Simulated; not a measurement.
# Au2Rb2I6, PBE: a self-consistent calculation at fixed positions

Program: an electronic-structure code (development build), plane waves with its own PAW datasets. The cell is a slab in vacuum. It was generated, and needn't be a real material.

## Input

Lengths are in Å, energies in eV and positions fractional. Keys for the starting density, mixing and convergence are left out.

```yaml
crystal:
  lattice:
    - [7.93467, 0.0, 0.0]
    - [-0.547151, -12.146115, 0.0]
    - [0.0, 0.0, 12.424754]
  atoms:
    - { symbol: Au, position: [0.882537, 0.102943, 0.084135] }
    - { symbol: Au, position: [0.89197, 0.602444, 0.083307] }
    - { symbol: Rb, position: [0.373274, 0.852143, 0.070122] }
    - { symbol: Rb, position: [0.402863, 0.347499, 0.089392] }
    - { symbol: I, position: [0.661421, 0.565644, 0.291509] }
    - { symbol: I, position: [0.856405, 0.885354, 0.046891] }
    - { symbol: I, position: [0.637235, 0.091376, 0.211504] }
    - { symbol: I, position: [0.915299, 0.325179, 0.11452] }
    - { symbol: I, position: [0.153195, 0.621075, 0.20816] }
    - { symbol: I, position: [0.136668, 0.034147, 0.297715] }
kpoints:
  mp_grid: { grid: [3, 2, 1], shift: [0.5, 0.5, 0.0] }
magnetization:
  spin_polarized: false
scf:
  occupations: { method: fermi_dirac, width: 0.1043 }
  lower_state_search: "off"
hamiltonian:
  pseudopotentials: { kind: paw }
  xc: pbe
basis:
  ecutwfc: 420
```

## Result

- Free energy: -77913.6103 eV per cell, -7791.3610 eV per atom (its zero depends on the PAW datasets)
- Energy extrapolated to zero smearing: -77913.4747 eV per cell
- Valence electrons: 158
- k-points at the start of the run: 3
- Spin: not polarised

Electrons near each atom are the smooth valence density's integral over a sphere (radii in Å: Au 1.40, Rb 1.40, I 1.40). The spheres may overlap, only waves up to 11 Å⁻¹ are summed, and the values aren't ionic charges.

| Atom | Electrons |
|---|---|
| Au 1 | 17.81 |
| Au 2 | 17.65 |
| Rb 3 | 7.42 |
| Rb 4 | 7.42 |
| I 5 | 14.99 |
| I 6 | 15.06 |
| I 7 | 15.10 |
| I 8 | 15.04 |
| I 9 | 15.06 |
| I 10 | 14.99 |

Long-wave Fourier components of the smooth valence density, as the integral over the cell of the density times exp(-iG·r), in electrons:

| h k l | d, Å | Re | Im |
|---|---|---|---|
| 0 0 1 | 12.425 | 73.2 | -106 |
| 0 1 0 | 12.146 | 7.98 | 1.57 |
| 0 1 1 | 8.685 | 3.80 | -1.13 |
| 0 1 -1 | 8.685 | 7.63 | 0.73 |
| 1 0 0 | 7.927 | 39.2 | 33.8 |
| 1 -1 0 | 6.779 | -4.01 | -0.84 |
| 1 0 1 | 6.683 | 46.4 | 8.34 |
| 1 0 -1 | 6.683 | 14.9 | 47.1 |
| 1 1 0 | 6.505 | 10.8 | 2.60 |
| 0 0 2 | 6.212 | -12.7 | -62.6 |
| 0 2 0 | 6.073 | 28.4 | -37.2 |
| 1 -1 1 | 5.951 | -15.4 | 22.4 |
| 1 -1 -1 | 5.951 | -6.48 | 5.59 |
| 1 1 1 | 5.763 | -4.26 | 8.47 |

This state isn't known to be the ground state.
